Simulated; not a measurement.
# CaCoO3, B3LYP: a self-consistent calculation at fixed positions

Program: an electronic-structure code (development build), plane waves with its own PAW datasets. The cell is a known structure type with other elements put in, at an estimated volume. It was generated, and needn't be a real material.

## Input

Lengths are in Å, energies in eV and positions fractional. Keys for the starting density, mixing and convergence are left out.

```yaml
crystal:
  lattice:
    - [3.831448, 0.0, 0.0]
    - [0.0, 3.831448, 0.0]
    - [0.0, 0.0, 3.831448]
  atoms:
    - { symbol: Ca, position: [0.0, 0.0, 0.0], spin: 0.0 }
    - { symbol: Co, position: [0.5, 0.5, 0.5], spin: 3.0 }
    - { symbol: O, position: [0.5, 0.5, 0.0], spin: 0.0 }
    - { symbol: O, position: [0.0, 0.5, 0.5], spin: 0.0 }
    - { symbol: O, position: [0.5, 0.0, 0.5], spin: 0.0 }
kpoints:
  mp_grid: { grid: [5, 5, 5], shift: [0, 0, 0] }
magnetization:
  spin_polarized: true
scf:
  occupations: { method: fermi_dirac }
hamiltonian:
  pseudopotentials: { kind: paw }
  xc: b3lyp
basis:
  ecutwfc: 420
```

## Result

- Free energy: -8663.8546 eV per cell, -1732.7709 eV per atom (its zero depends on the PAW datasets)
- Energy extrapolated to zero smearing: -8663.8488 eV per cell
- Valence electrons: 45
- k-points at the start of the run: 10
- Spin: collinear
- Total spin moment of the cell: about 2.9 μB

Electrons near each atom are the smooth valence density's integral over a sphere (radii in Å: Ca 1.40, Co 1.39, O 0.95). The spheres may overlap, only waves up to 11 Å⁻¹ are summed, and the values aren't ionic charges. The spin moments are the program's own, from other spheres that don't overlap.

| Atom | Electrons | Spin moment, μB |
|---|---|---|
| Ca 1 | 8.32 | 0.00 |
| Co 2 | 17.46 | 2.48 |
| O 3 | 5.68 | -0.03 |
| O 4 | 5.68 | 0.17 |
| O 5 | 5.68 | 0.12 |

Long-wave Fourier components of the smooth valence density, as the integral over the cell of the density times exp(-iG·r), in electrons:

| h k l | d, Å | Re | Im |
|---|---|---|---|
| 0 0 1 | 3.831 | -12.0 | 0.00 |
| 0 1 0 | 3.831 | -12.0 | 0.00 |
| 1 0 0 | 3.831 | -12.0 | 0.00 |
| 0 1 1 | 2.709 | 12.5 | 0.00 |
| 0 1 -1 | 2.709 | 12.5 | 0.00 |
| 1 0 1 | 2.709 | 12.5 | 0.00 |
| 1 0 -1 | 2.709 | 12.5 | 0.00 |
| 1 1 0 | 2.709 | 12.4 | 0.00 |
| 1 -1 0 | 2.709 | 12.5 | 0.00 |
| 1 1 1 | 2.212 | 4.24 | 0.00 |
| 1 1 -1 | 2.212 | 4.24 | 0.00 |
| 1 -1 1 | 2.212 | 4.20 | 0.00 |
| 1 -1 -1 | 2.212 | 4.20 | 0.00 |
| 0 0 2 | 1.916 | 20.9 | 0.00 |

This state isn't known to be the ground state. A hybrid can settle in a wrong state on a partly filled d or f shell, so these values are doubtful.
